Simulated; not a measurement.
# S2O8Co2, PBE: a self-consistent calculation at fixed positions

Program: an electronic-structure code (development build), plane waves with its own PAW datasets. The cell matches entry 2310569 of the Crystallography Open Database, at 1.001 times its volume per atom.

## Input

Lengths are in Å, energies in eV and positions fractional. Keys for the starting density, mixing and convergence are left out.

```yaml
crystal:
  lattice:
    - [8.672957, 0.0, 0.0]
    - [0.0, 6.702285, 0.0]
    - [-0.529661, 0.0, 4.72201]
  atoms:
    - { symbol: S, position: [0.32, 0.25, 0.98] }
    - { symbol: S, position: [0.68, 0.75, 0.02] }
    - { symbol: O, position: [0.38, 0.25, 0.71] }
    - { symbol: O, position: [0.62, 0.75, 0.29] }
    - { symbol: Co, position: [0.0, 0.0, 0.0] }
    - { symbol: Co, position: [0.0, 0.5, 0.0] }
    - { symbol: O, position: [0.15, 0.25, 0.92] }
    - { symbol: O, position: [0.85, 0.75, 0.08] }
    - { symbol: O, position: [0.38, 0.07, 0.12] }
    - { symbol: O, position: [0.62, 0.57, 0.88] }
    - { symbol: O, position: [0.62, 0.93, 0.88] }
    - { symbol: O, position: [0.38, 0.43, 0.12] }
kpoints:
  mp_grid: { grid: [2, 3, 4], shift: [0.0, 0.0, 0.5] }
magnetization:
  spin_polarized: false
scf:
  occupations: { method: fermi_dirac }
  lower_state_search: "off"
hamiltonian:
  pseudopotentials: { kind: paw }
  xc: pbe
basis:
  ecutwfc: 420
```

## Result

- Free energy: -16577.4089 eV per cell, -1381.4507 eV per atom (its zero depends on the PAW datasets)
- Energy extrapolated to zero smearing: -16576.9067 eV per cell
- Valence electrons: 94
- k-points at the start of the run: 8
- Spin: not polarised

Electrons near each atom are the smooth valence density's integral over a sphere (radii in Å: S 1.32, O 0.95, Co 1.39). The spheres may overlap, only waves up to 11 Å⁻¹ are summed, and the values aren't ionic charges.

| Atom | Electrons |
|---|---|
| S 1 | 10.75 |
| S 2 | 10.75 |
| O 3 | 5.87 |
| O 4 | 5.87 |
| Co 5 | 15.83 |
| Co 6 | 15.83 |
| O 7 | 5.92 |
| O 8 | 5.92 |
| O 9 | 5.86 |
| O 10 | 5.86 |
| O 11 | 5.86 |
| O 12 | 5.86 |

Long-wave Fourier components of the smooth valence density, as the integral over the cell of the density times exp(-iG·r), in electrons:

| h k l | d, Å | Re | Im |
|---|---|---|---|
| 1 0 0 | 8.619 | 8.74 | 0.00 |
| 1 1 0 | 5.291 | -30.4 | 0.00 |
| 1 -1 0 | 5.291 | 30.4 | 0.00 |
| 0 0 1 | 4.722 | 59.2 | 0.00 |
| 1 0 -1 | 4.351 | 19.9 | 0.00 |
| 2 0 0 | 4.309 | 22.8 | 0.00 |
| 1 0 1 | 3.959 | 23.4 | 0.00 |
| 0 1 1 | 3.860 | 9.55 | 0.00 |
| 0 1 -1 | 3.860 | -9.55 | 0.00 |
| 1 1 -1 | 3.649 | -14.5 | 0.00 |
| 1 -1 -1 | 3.649 | 14.5 | 0.00 |
| 2 1 0 | 3.625 | 13.2 | 0.00 |
| 2 -1 0 | 3.625 | -13.2 | 0.00 |
| 1 1 1 | 3.409 | -14.3 | 0.00 |

This state isn't known to be the ground state. Spin polarisation was switched off, and a magnetic state may lie much lower.
